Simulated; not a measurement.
# NdAg2In, PBE: a self-consistent calculation at fixed positions

Program: an electronic-structure code (development build), plane waves with its own PAW datasets. The cell matches entry 1509647 of the Crystallography Open Database, at 1.046 times its volume per atom.

## Input

Lengths are in Å, energies in eV and positions fractional. Keys for the starting density, mixing and convergence are left out.

```yaml
crystal:
  lattice:
    - [0.0, 3.575426, 3.575426]
    - [3.575426, 0.0, 3.575426]
    - [3.575426, 3.575426, 0.0]
  atoms:
    - { symbol: Nd, position: [0.5, 0.5, 0.5] }
    - { symbol: Ag, position: [0.25, 0.25, 0.25] }
    - { symbol: Ag, position: [0.75, 0.75, 0.75] }
    - { symbol: In, position: [0.0, 0.0, 0.0] }
kpoints:
  mp_grid: { grid: [4, 4, 4], shift: [0.0, 0.0, 0.0] }
magnetization:
  spin_polarized: false
scf:
  occupations: { method: fermi_dirac }
  lower_state_search: "off"
hamiltonian:
  pseudopotentials: { kind: paw }
  xc: pbe
basis:
  ecutwfc: 420
```

## Result

- Free energy: -28109.5554 eV per cell, -7027.3888 eV per atom (its zero depends on the PAW datasets)
- Energy extrapolated to zero smearing: -28109.2350 eV per cell
- Valence electrons: 65
- k-points at the start of the run: 8
- Spin: not polarised

Electrons near each atom are the smooth valence density's integral over a sphere (radii in Å: Nd 1.40, Ag 1.40, In 1.40). The spheres may overlap, only waves up to 11 Å⁻¹ are summed, and the values aren't ionic charges.

| Atom | Electrons |
|---|---|
| Nd 1 | 11.53 |
| Ag 2 | 18.08 |
| Ag 3 | 18.08 |
| In 4 | 11.42 |

Long-wave Fourier components of the smooth valence density, as its integral over the cell times exp(-iG·r), in electrons:

| h k l | d, Å | Re | Im |
|---|---|---|---|
| 0 0 1 | 4.128 | 0.52 | 0.00 |
| 0 1 0 | 4.128 | 0.52 | 0.00 |
| 1 0 0 | 4.128 | 0.52 | 0.00 |
| 1 1 1 | 4.128 | 0.52 | 0.00 |
| 0 1 1 | 3.575 | -11.7 | 0.00 |
| 1 0 1 | 3.575 | -11.7 | 0.00 |
| 1 1 0 | 3.575 | -11.7 | 0.00 |
| 0 1 -1 | 2.528 | 33.3 | 0.00 |
| 1 0 -1 | 2.528 | 33.3 | 0.00 |
| 1 1 2 | 2.528 | 33.3 | 0.00 |
| 1 2 1 | 2.528 | 33.3 | 0.00 |
| 1 -1 0 | 2.528 | 33.3 | 0.00 |
| 2 1 1 | 2.528 | 33.3 | 0.00 |
| 0 1 2 | 2.156 | 1.43 | 0.00 |

This state isn't known to be the ground state.
